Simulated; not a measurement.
# MnPbO3, r2SCAN50: a self-consistent calculation at fixed positions

Program: an electronic-structure code (development build), plane waves with its own PAW datasets. The cell is a known structure type with other elements put in, at an estimated volume. It was generated, and needn't be a real material.

## Input

Lengths are in Å, energies in eV and positions fractional. Keys for the starting density, mixing and convergence are left out.

```yaml
crystal:
  lattice:
    - [3.76787, 0.0, 0.0]
    - [0.0, 3.76787, 0.0]
    - [0.0, 0.0, 4.63075]
  atoms:
    - { symbol: Mn, position: [0.0, 0.0, 0.0], spin: 4.5 }
    - { symbol: Pb, position: [0.5, 0.5, 0.5708] }
    - { symbol: O, position: [0.5, 0.0, 0.8806] }
    - { symbol: O, position: [0.0, 0.5, 0.8806] }
    - { symbol: O, position: [0.0, 0.0, 0.358] }
kpoints:
  mp_grid: { grid: [5, 5, 4], shift: [0, 0, 0] }
magnetization:
  spin_polarized: true
scf:
  occupations: { method: fermi_dirac }
hamiltonian:
  pseudopotentials: { kind: paw }
  xc: r2scan50
basis:
  ecutwfc: 500
```

## Result

- Free energy: -17518.7388 eV per cell, -3503.7478 eV per atom (its zero depends on the PAW datasets)
- Energy extrapolated to zero smearing: -17518.7388 eV per cell
- Valence electrons: 47
- k-points at the start of the run: 18
- Spin: collinear
- Total spin moment of the cell: about 3.0 μB

Electrons near each atom are the smooth valence density's integral over a sphere (radii in Å: Mn 1.40, Pb 1.40, O 0.95). The spheres may overlap, only waves up to 11 Å⁻¹ are summed, and the values aren't ionic charges. The spin moments are the program's own, from other spheres that don't overlap.

| Atom | Electrons | Spin moment, μB |
|---|---|---|
| Mn 1 | 15.51 | 2.71 |
| Pb 2 | 11.90 | 0.00 |
| O 3 | 5.78 | -0.08 |
| O 4 | 5.78 | -0.08 |
| O 5 | 5.75 | -0.14 |

Long-wave Fourier components of the smooth valence density, as the integral over the cell of the density times exp(-iG·r), in electrons:

| h k l | d, Å | Re | Im |
|---|---|---|---|
| 0 0 1 | 4.631 | 7.49 | 7.47 |
| 0 1 0 | 3.768 | 7.24 | 0.00 |
| 1 0 0 | 3.768 | 7.24 | 0.00 |
| 0 1 1 | 2.923 | 13.8 | -6.58 |
| 0 1 -1 | 2.923 | 13.8 | 6.58 |
| 1 0 1 | 2.923 | 13.8 | -6.58 |
| 1 0 -1 | 2.923 | 13.8 | 6.58 |
| 1 1 0 | 2.664 | 11.7 | 0.00 |
| 1 -1 0 | 2.664 | 11.7 | 0.00 |
| 0 0 2 | 2.315 | 11.7 | 6.81 |
| 1 1 1 | 2.309 | -4.11 | -5.54 |
| 1 1 -1 | 2.309 | -4.11 | 5.54 |
| 1 -1 1 | 2.309 | -4.11 | -5.54 |
| 1 -1 -1 | 2.309 | -4.11 | 5.54 |

This state isn't known to be the ground state.
